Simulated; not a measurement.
# HgO2Cs2, r2SCAN: a self-consistent calculation at fixed positions

Program: an electronic-structure code (development build), plane waves with its own PAW datasets. The cell is a known structure type with other elements put in, then strained and with its atoms displaced. It was generated, and needn't be a real material.

## Input

Lengths are in Å, energies in eV and positions fractional. Keys for the starting density, mixing and convergence are left out.

```yaml
crystal:
  lattice:
    - [-0.013309, 4.155876, -0.018345]
    - [4.209549, -0.013309, -0.00506]
    - [2.10714, 2.103981, -7.314171]
  atoms:
    - { symbol: Hg, position: [0.002614, 0.024961, 0.988487] }
    - { symbol: O, position: [0.136994, 0.139506, 0.71838] }
    - { symbol: O, position: [0.831335, 0.873714, 0.275256] }
    - { symbol: Cs, position: [0.293127, 0.336461, 0.330578] }
    - { symbol: Cs, position: [0.663712, 0.684173, 0.65034] }
kpoints:
  mp_grid: { grid: [5, 5, 3], shift: [0.0, 0.5, 0.0] }
magnetization:
  spin_polarized: false
scf:
  occupations: { method: fermi_dirac, width: 0.0491 }
  lower_state_search: "off"
hamiltonian:
  pseudopotentials: { kind: paw }
  xc: r2scan
basis:
  ecutwfc: 500
```

## Result

- Free energy: -26337.0553 eV per cell, -5267.4111 eV per atom (its zero depends on the PAW datasets)
- Energy extrapolated to zero smearing: -26337.0553 eV per cell
- Valence electrons: 50
- k-points at the start of the run: 38
- Spin: not polarised

Electrons near each atom are the smooth valence density's integral over a sphere (radii in Å: Hg 1.40, O 0.95, Cs 1.40). The spheres may overlap, only waves up to 11 Å⁻¹ are summed, and the values aren't ionic charges.

| Atom | Electrons |
|---|---|
| Hg 1 | 18.75 |
| O 2 | 5.61 |
| O 3 | 5.57 |
| Cs 4 | 6.73 |
| Cs 5 | 6.73 |

Long-wave Fourier components of the smooth valence density, as the integral over the cell of the density times exp(-iG·r), in electrons:

| h k l | d, Å | Re | Im |
|---|---|---|---|
| 0 0 1 | 7.302 | 8.23 | 0.78 |
| 0 1 1 | 4.048 | 16.8 | -1.41 |
| 0 1 0 | 4.042 | 17.7 | -2.37 |
| 1 0 1 | 4.006 | 17.2 | 0.69 |
| 1 0 0 | 3.988 | 17.4 | -0.14 |
| 0 0 2 | 3.651 | 0.85 | 1.23 |
| 0 1 2 | 3.188 | 11.4 | 0.20 |
| 0 1 -1 | 3.180 | 11.3 | -3.29 |
| 1 0 2 | 3.175 | 11.7 | 2.24 |
| 1 0 -1 | 3.147 | 10.8 | -1.33 |
| 1 -1 0 | 2.967 | 26.7 | 4.14 |
| 1 1 1 | 2.948 | 26.8 | 0.19 |
| 1 -1 1 | 2.753 | 8.56 | 1.76 |
| 1 -1 -1 | 2.744 | 6.07 | 0.07 |

This state isn't known to be the ground state.
